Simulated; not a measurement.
# Cd3Er, r2SCAN: a self-consistent calculation at fixed positions

Program: an electronic-structure code (development build), plane waves with its own PAW datasets. The cell is a known structure type with other elements put in, then strained and with its atoms displaced. It was generated, and needn't be a real material.

## Input

Lengths are in Å, energies in eV and positions fractional. Keys for the starting density, mixing and convergence are left out.

```yaml
crystal:
  lattice:
    - [4.560858, 0.004645, 0.120274]
    - [0.004645, 4.643938, 0.027856]
    - [0.120274, 0.027856, 4.592225]
  atoms:
    - { symbol: Cd, position: [0.997859, 0.438336, 0.497548] }
    - { symbol: Cd, position: [0.480839, 0.975952, 0.512206] }
    - { symbol: Cd, position: [0.489162, 0.511327, 0.016816] }
    - { symbol: Er, position: [0.019364, 0.980866, 0.018704] }
kpoints:
  mp_grid: { grid: [4, 4, 4], shift: [0.0, 0.5, 0.0] }
magnetization:
  spin_polarized: false
scf:
  occupations: { method: fermi_dirac, width: 0.0126 }
  lower_state_search: standard
hamiltonian:
  pseudopotentials: { kind: paw }
  xc: r2scan
basis:
  ecutwfc: 500
```

## Result

- Free energy: -36901.7761 eV per cell, -9225.4440 eV per atom (its zero depends on the PAW datasets)
- Energy extrapolated to zero smearing: -36901.7630 eV per cell
- Valence electrons: 82
- k-points at the start of the run: 32
- Spin: not polarised

Electrons near each atom are the smooth valence density's integral over a sphere (radii in Å: Cd 1.40, Er 1.40). The spheres may overlap, only waves up to 11 Å⁻¹ are summed, and the values aren't ionic charges.

| Atom | Electrons |
|---|---|
| Cd 1 | 18.76 |
| Cd 2 | 18.77 |
| Cd 3 | 18.76 |
| Er 4 | 19.96 |

Long-wave Fourier components of the smooth valence density, as the integral over the cell of the density times exp(-iG·r), in electrons:

| h k l | d, Å | Re | Im |
|---|---|---|---|
| 0 1 0 | 4.644 | 2.26 | -0.45 |
| 0 0 1 | 4.587 | 1.10 | -2.84 |
| 1 0 0 | 4.556 | 1.28 | -5.09 |
| 1 0 1 | 3.321 | 0.58 | -2.91 |
| 0 1 1 | 3.283 | 0.17 | 7.10 |
| 1 1 0 | 3.255 | 2.70 | -9.44 |
| 1 -1 0 | 3.250 | 1.45 | 3.94 |
| 0 1 -1 | 3.244 | 0.02 | 5.06 |
| 1 0 -1 | 3.151 | 0.97 | 0.29 |
| 1 1 1 | 2.714 | 49.5 | 4.52 |
| 1 -1 1 | 2.689 | 48.9 | -9.99 |
| 1 -1 -1 | 2.616 | 48.1 | -2.74 |
| 1 1 -1 | 2.599 | 47.5 | 11.4 |
| 0 2 0 | 2.322 | 40.6 | 12.2 |

This state isn't known to be the ground state. Spin polarisation was switched off, and a magnetic state may lie much lower.
